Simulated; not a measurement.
# Cl2N2Cu2, a composed functional: a self-consistent calculation at fixed positions

Program: an electronic-structure code (development build), plane waves with its own PAW datasets. The cell is a known structure type with other elements put in, at an estimated volume. It was generated, and needn't be a real material.

## Input

Lengths are in Å, energies in eV and positions fractional. Keys for the starting density, mixing and convergence are left out.

```yaml
crystal:
  lattice:
    - [1.773683, 3.072108, 0.0]
    - [-1.773683, 3.072108, 0.0]
    - [0.0, -2.048072, 9.079315]
  atoms:
    - { symbol: Cl, position: [0.3868, 0.3868, 0.1604] }
    - { symbol: Cl, position: [0.6132, 0.6132, 0.8396] }
    - { symbol: "N", position: [0.2039, 0.2039, 0.6117] }
    - { symbol: "N", position: [0.7961, 0.7961, 0.3883] }
    - { symbol: Cu, position: [0.1194, 0.1194, 0.3582], spin: 1.0 }
    - { symbol: Cu, position: [0.8806, 0.8806, 0.6418], spin: 1.0 }
kpoints:
  mp_grid: { grid: [6, 6, 2], shift: [0, 0, 0] }
magnetization:
  spin_polarized: true
scf:
  occupations: { method: cold, width: 0.1049 }
hamiltonian:
  pseudopotentials: { kind: paw }
  xc:
    exchange: hjs_pbesol
    correlation: pbesol
    exx: { coeff: 0.318, omega: 0.299 }
basis:
  ecutwfc: 420
```

## Result

- Free energy: -16092.1592 eV per cell, -2682.0265 eV per atom (its zero depends on the PAW datasets)
- Energy extrapolated to zero smearing: -16092.1592 eV per cell
- Valence electrons: 62
- k-points at the start of the run: 26
- Spin: collinear
- Total spin moment of the cell: about 0.0 μB

Electrons near each atom are the smooth valence density's integral over a sphere (radii in Å: Cl 1.28, N 1.02, Cu 1.40). The spheres may overlap, only waves up to 11 Å⁻¹ are summed, and the values aren't ionic charges. The spin moments are the program's own, from other spheres that don't overlap.

| Atom | Electrons | Spin moment, μB |
|---|---|---|
| Cl 1 | 6.03 | 0.45 |
| Cl 2 | 6.03 | -0.45 |
| N 3 | 4.42 | -1.34 |
| N 4 | 4.42 | 1.34 |
| Cu 5 | 18.58 | 0.46 |
| Cu 6 | 18.58 | -0.46 |

Long-wave Fourier components of the smooth valence density, as its integral over the cell times exp(-iG·r), in electrons:

| h k l | d, Å | Re | Im |
|---|---|---|---|
| 0 0 1 | 9.079 | -23.3 | 0.00 |
| 0 0 2 | 4.540 | -10.0 | 0.00 |
| 0 1 0 | 3.053 | 17.9 | 0.00 |
| 1 0 0 | 3.053 | 17.9 | 0.00 |
| 1 1 -1 | 3.053 | 17.9 | 0.00 |
| 0 0 3 | 3.026 | 22.3 | 0.00 |
| 0 1 -1 | 2.997 | -2.36 | 0.00 |
| 1 0 -1 | 2.997 | -2.36 | 0.00 |
| 1 1 0 | 2.997 | -2.36 | 0.00 |
| 0 1 1 | 2.800 | -31.3 | 0.00 |
| 1 0 1 | 2.800 | -31.3 | 0.00 |
| 1 1 -2 | 2.800 | -31.3 | 0.00 |
| 0 1 -2 | 2.676 | -11.5 | 0.00 |
| 1 0 -2 | 2.676 | -11.5 | 0.00 |

This state isn't known to be the ground state.
